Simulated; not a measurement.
# F6Rb2Th, PBEsol: a self-consistent calculation at fixed positions

Program: an electronic-structure code (development build), plane waves with its own PAW datasets. The cell is strained, with displaced atoms. It was generated, and needn't be a real material.

## Input

Lengths are in Å, energies in eV and positions fractional. Keys for the starting density, mixing and convergence are left out.

```yaml
crystal:
  lattice:
    - [3.423919, 5.903282, -0.003188]
    - [-3.487462, 5.939968, 0.01555]
    - [-0.010477, 0.00399, 3.867815]
  atoms:
    - { symbol: F, position: [0.247223, 0.741843, 0.59973] }
    - { symbol: F, position: [0.791013, 0.962553, 0.474644] }
    - { symbol: F, position: [0.030411, 0.21362, 0.488026] }
    - { symbol: Rb, position: [0.300004, 0.358883, 0.513306] }
    - { symbol: Rb, position: [0.699098, 0.639635, 0.533852] }
    - { symbol: F, position: [0.604727, 0.333064, 0.974193] }
    - { symbol: F, position: [0.389231, 0.020064, 0.044957] }
    - { symbol: F, position: [0.007671, 0.646764, 0.02898] }
    - { symbol: Th, position: [0.006384, 0.997174, 0.986854] }
kpoints:
  mp_grid: { grid: [3, 3, 5], shift: [0.5, 0.0, 0.5] }
magnetization:
  spin_polarized: false
scf:
  occupations: { method: fermi_dirac }
  lower_state_search: "off"
hamiltonian:
  pseudopotentials: { kind: paw }
  xc: pbesol
basis:
  ecutwfc: 420
```

## Result

- Free energy: -24306.3165 eV per cell, -2700.7018 eV per atom (its zero depends on the PAW datasets)
- Energy extrapolated to zero smearing: -24306.3165 eV per cell
- Valence electrons: 72
- k-points at the start of the run: 23
- Spin: not polarised

Electrons near each atom are the smooth valence density's integral over a sphere (radii in Å: F 0.96, Rb 1.40, Th 1.40). The spheres may overlap, only waves up to 11 Å⁻¹ are summed, and the values aren't ionic charges.

| Atom | Electrons |
|---|---|
| F 1 | 6.70 |
| F 2 | 6.68 |
| F 3 | 6.70 |
| Rb 4 | 7.54 |
| Rb 5 | 7.48 |
| F 6 | 6.64 |
| F 7 | 6.63 |
| F 8 | 6.68 |
| Th 9 | 8.32 |

Long-wave Fourier components of the smooth valence density, as its integral over the cell times exp(-iG·r), in electrons:

| h k l | d, Å | Re | Im |
|---|---|---|---|
| 0 1 0 | 5.997 | 6.31 | 0.47 |
| 1 0 0 | 5.941 | 8.40 | -2.41 |
| 1 1 0 | 5.921 | 4.50 | 4.79 |
| 0 0 1 | 3.868 | -4.28 | 2.43 |
| 1 -1 0 | 3.455 | 4.72 | -4.42 |
| 1 2 0 | 3.444 | -0.98 | -3.99 |
| 2 1 0 | 3.412 | 1.23 | 2.17 |
| 0 1 1 | 3.259 | 0.30 | -4.40 |
| 1 0 -1 | 3.247 | -5.04 | 1.03 |
| 0 1 -1 | 3.242 | 5.49 | 1.78 |
| 1 1 1 | 3.241 | 2.07 | 9.23 |
| 1 0 1 | 3.236 | -1.06 | -1.37 |
| 1 1 -1 | 3.235 | 1.24 | -2.35 |
| 0 2 0 | 2.998 | -2.16 | -2.30 |

This state isn't known to be the ground state.
